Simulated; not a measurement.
# Tb2Ir2Si2, PBE: a self-consistent calculation at fixed positions

Program: an electronic-structure code (development build), plane waves with its own PAW datasets. The cell is a known structure type with other elements put in, at an estimated volume. It was generated, and needn't be a real material.

## Input

Lengths are in Å, energies in eV and positions fractional. Keys for the starting density, mixing and convergence are left out.

```yaml
crystal:
  lattice:
    - [3.975244, 0.0, 0.0]
    - [0.0, 3.975244, 0.0]
    - [0.0, 0.0, 7.075478]
  atoms:
    - { symbol: Tb, position: [0.0, 0.5, 0.666] }
    - { symbol: Tb, position: [0.5, 0.0, 0.334] }
    - { symbol: Ir, position: [0.0, 0.0, 0.0] }
    - { symbol: Ir, position: [0.5, 0.5, 0.0] }
    - { symbol: Si, position: [0.0, 0.5, 0.216] }
    - { symbol: Si, position: [0.5, 0.0, 0.784] }
kpoints:
  mp_grid: { grid: [5, 5, 3], shift: [0.0, 0.0, 0.0] }
magnetization:
  spin_polarized: false
scf:
  occupations: { method: fermi_dirac, width: 0.1307 }
  lower_state_search: "off"
hamiltonian:
  pseudopotentials: { kind: paw }
  xc: pbe
basis:
  ecutwfc: 420
```

## Result

- Free energy: -45025.3925 eV per cell, -7504.2321 eV per atom (its zero depends on the PAW datasets)
- Energy extrapolated to zero smearing: -45024.2533 eV per cell
- Valence electrons: 80
- k-points at the start of the run: 12
- Spin: not polarised

Electrons near each atom are the smooth valence density's integral over a sphere (radii in Å: Tb 1.40, Ir 1.40, Si 1.40). The spheres may overlap, only waves up to 11 Å⁻¹ are summed, and the values aren't ionic charges.

| Atom | Electrons |
|---|---|
| Tb 1 | 16.96 |
| Tb 2 | 16.96 |
| Ir 3 | 16.19 |
| Ir 4 | 16.19 |
| Si 5 | 3.74 |
| Si 6 | 3.74 |

Long-wave Fourier components of the smooth valence density, as the integral over the cell of the density times exp(-iG·r), in electrons:

| h k l | d, Å | Re | Im |
|---|---|---|---|
| 0 0 1 | 7.075 | 14.9 | 0.00 |
| 0 0 2 | 3.538 | 6.93 | 0.00 |
| 0 1 1 | 3.466 | 0.00 | -19.3 |
| 0 1 -1 | 3.466 | 0.00 | 19.3 |
| 1 0 1 | 3.466 | 0.00 | 19.3 |
| 1 0 -1 | 3.466 | 0.00 | -19.3 |
| 1 1 0 | 2.811 | -5.25 | 0.00 |
| 1 -1 0 | 2.811 | -5.25 | 0.00 |
| 0 1 2 | 2.643 | 0.00 | 18.7 |
| 0 1 -2 | 2.643 | 0.00 | -18.7 |
| 1 0 2 | 2.643 | 0.00 | -18.7 |
| 1 0 -2 | 2.643 | 0.00 | 18.7 |
| 1 1 1 | 2.612 | 27.3 | 0.00 |
| 1 1 -1 | 2.612 | 27.3 | 0.00 |

This state isn't known to be the ground state. Spin polarisation was switched off, and a magnetic state may lie much lower.
